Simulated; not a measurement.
# TeLa, r2SCAN: a self-consistent calculation at fixed positions

Program: an electronic-structure code (development build), plane waves with its own PAW datasets. The cell is a known structure type with other elements put in, then strained and with its atoms displaced. It was generated, and needn't be a real material.

## Input

Lengths are in Å, energies in eV and positions fractional. Keys for the starting density, mixing and convergence are left out.

```yaml
crystal:
  lattice:
    - [0.000433, 3.100631, 3.076946]
    - [3.096452, 0.004299, 3.07308]
    - [3.099219, 3.099532, 0.001532]
  atoms:
    - { symbol: Te, position: [0.483451, 0.435215, 0.563127] }
    - { symbol: La, position: [0.012454, 0.924508, 0.94921] }
kpoints:
  mp_grid: { grid: [5, 5, 5], shift: [0.0, 0.0, 0.0] }
magnetization:
  spin_polarized: false
scf:
  occupations: { method: fermi_dirac, width: 0.0132 }
  lower_state_search: "off"
hamiltonian:
  pseudopotentials: { kind: paw }
  xc: r2scan
basis:
  ecutwfc: 500
```

## Result

- Free energy: -13261.8946 eV per cell, -6630.9473 eV per atom (its zero depends on the PAW datasets)
- Energy extrapolated to zero smearing: -13261.8939 eV per cell
- Valence electrons: 27
- k-points at the start of the run: 63
- Spin: not polarised

Electrons near each atom are the smooth valence density's integral over a sphere (radii in Å: Te 1.40, La 1.40). The spheres may overlap, only waves up to 11 Å⁻¹ are summed, and the values aren't ionic charges.

| Atom | Electrons |
|---|---|
| Te 1 | 14.47 |
| La 2 | 8.39 |

Long-wave Fourier components of the smooth valence density, as its integral over the cell times exp(-iG·r), in electrons:

| h k l | d, Å | Re | Im |
|---|---|---|---|
| 1 1 1 | 3.570 | -6.85 | 2.20 |
| 1 0 0 | 3.570 | -5.61 | -1.54 |
| 0 0 1 | 3.568 | -5.05 | 5.85 |
| 0 1 0 | 3.564 | -5.34 | -1.92 |
| 1 0 1 | 3.098 | 13.4 | -1.79 |
| 0 1 1 | 3.098 | 12.6 | 3.09 |
| 1 1 0 | 3.074 | 12.2 | 6.31 |
| 1 1 2 | 2.192 | 7.45 | -0.23 |
| 1 -1 0 | 2.189 | 7.98 | -2.98 |
| 2 1 1 | 2.184 | 8.09 | 2.59 |
| 1 0 -1 | 2.183 | 7.62 | 2.49 |
| 1 2 1 | 2.181 | 6.50 | 5.08 |
| 0 1 -1 | 2.180 | 6.52 | 5.13 |
| 2 1 2 | 1.868 | -4.68 | 1.84 |

This state isn't known to be the ground state.
